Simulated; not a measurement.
# RbCl3V, a composed functional: a self-consistent calculation at fixed positions

Program: an electronic-structure code (development build), plane waves with its own PAW datasets. The cell is a known structure type with other elements put in, then strained and with its atoms displaced. It was generated, and needn't be a real material.

## Input

Lengths are in Å, energies in eV and positions fractional. Keys for the starting density, mixing and convergence are left out.

```yaml
crystal:
  lattice:
    - [4.927693, 0.06565, -0.02722]
    - [0.06565, 4.868778, 0.000497]
    - [-0.02722, 0.000497, 4.920005]
  atoms:
    - { symbol: Rb, position: [0.989537, 0.994155, 0.01421], spin: 0.0 }
    - { symbol: Cl, position: [0.47955, 0.500714, 0.996317], spin: 0.0 }
    - { symbol: Cl, position: [0.970104, 0.498894, 0.523336], spin: 0.0 }
    - { symbol: Cl, position: [0.455013, 0.022188, 0.480088], spin: 0.0 }
    - { symbol: V, position: [0.461049, 0.534037, 0.502929], spin: 2.0 }
kpoints:
  mp_grid: { grid: [2, 2, 2], shift: [0, 0, 0] }
magnetization:
  spin_polarized: true
scf:
  occupations: { method: fermi_dirac }
hamiltonian:
  pseudopotentials: { kind: paw }
  xc: { preset: r2scan0, exx: 0.304 }
basis:
  ecutwfc: 500
```

## Result

The hybrid ran on the mesh above. Its free energy and density were then corrected to a 4×4×4 mesh, by adding the change that an r2SCAN run showed between the two meshes.

- Free energy: -9453.4588 eV per cell, -1890.6918 eV per atom (its zero depends on the PAW datasets)
- Valence electrons: 43
- k-points at the start of the run: 8
- Spin: collinear
- Total spin moment of the cell: about 3.0 μB

Electrons near each atom are the smooth valence density's integral over a sphere (radii in Å: Rb 1.40, Cl 1.28, V 1.40). The spheres may overlap, only waves up to 11 Å⁻¹ are summed, and the values aren't ionic charges. The spin moments are the program's own, from other spheres that don't overlap.

| Atom | Electrons | Spin moment, μB |
|---|---|---|
| Rb 1 | 7.45 | 0.00 |
| Cl 2 | 6.33 | 0.02 |
| Cl 3 | 6.33 | 0.02 |
| Cl 4 | 6.35 | 0.02 |
| V 5 | 11.98 | 2.47 |

Long-wave Fourier components of the smooth valence density, as its integral over the cell times exp(-iG·r), in electrons:

| h k l | d, Å | Re | Im |
|---|---|---|---|
| 1 0 0 | 4.926 | -9.20 | -3.37 |
| 0 0 1 | 4.920 | -9.59 | -0.13 |
| 0 1 0 | 4.867 | -9.46 | 1.72 |
| 1 1 0 | 3.510 | 9.86 | -0.14 |
| 1 0 -1 | 3.501 | 9.61 | 1.97 |
| 1 0 1 | 3.462 | 9.19 | 2.78 |
| 0 1 1 | 3.461 | 9.43 | -2.98 |
| 0 1 -1 | 3.459 | 9.60 | 0.71 |
| 1 -1 0 | 3.417 | 9.11 | 2.25 |
| 1 1 -1 | 2.868 | 5.49 | 1.85 |
| 1 1 1 | 2.847 | 5.48 | 1.47 |
| 1 -1 -1 | 2.817 | 6.02 | -0.92 |
| 1 -1 1 | 2.796 | 5.60 | -1.37 |
| 2 0 0 | 2.463 | 16.2 | 6.67 |

This state isn't known to be the ground state.
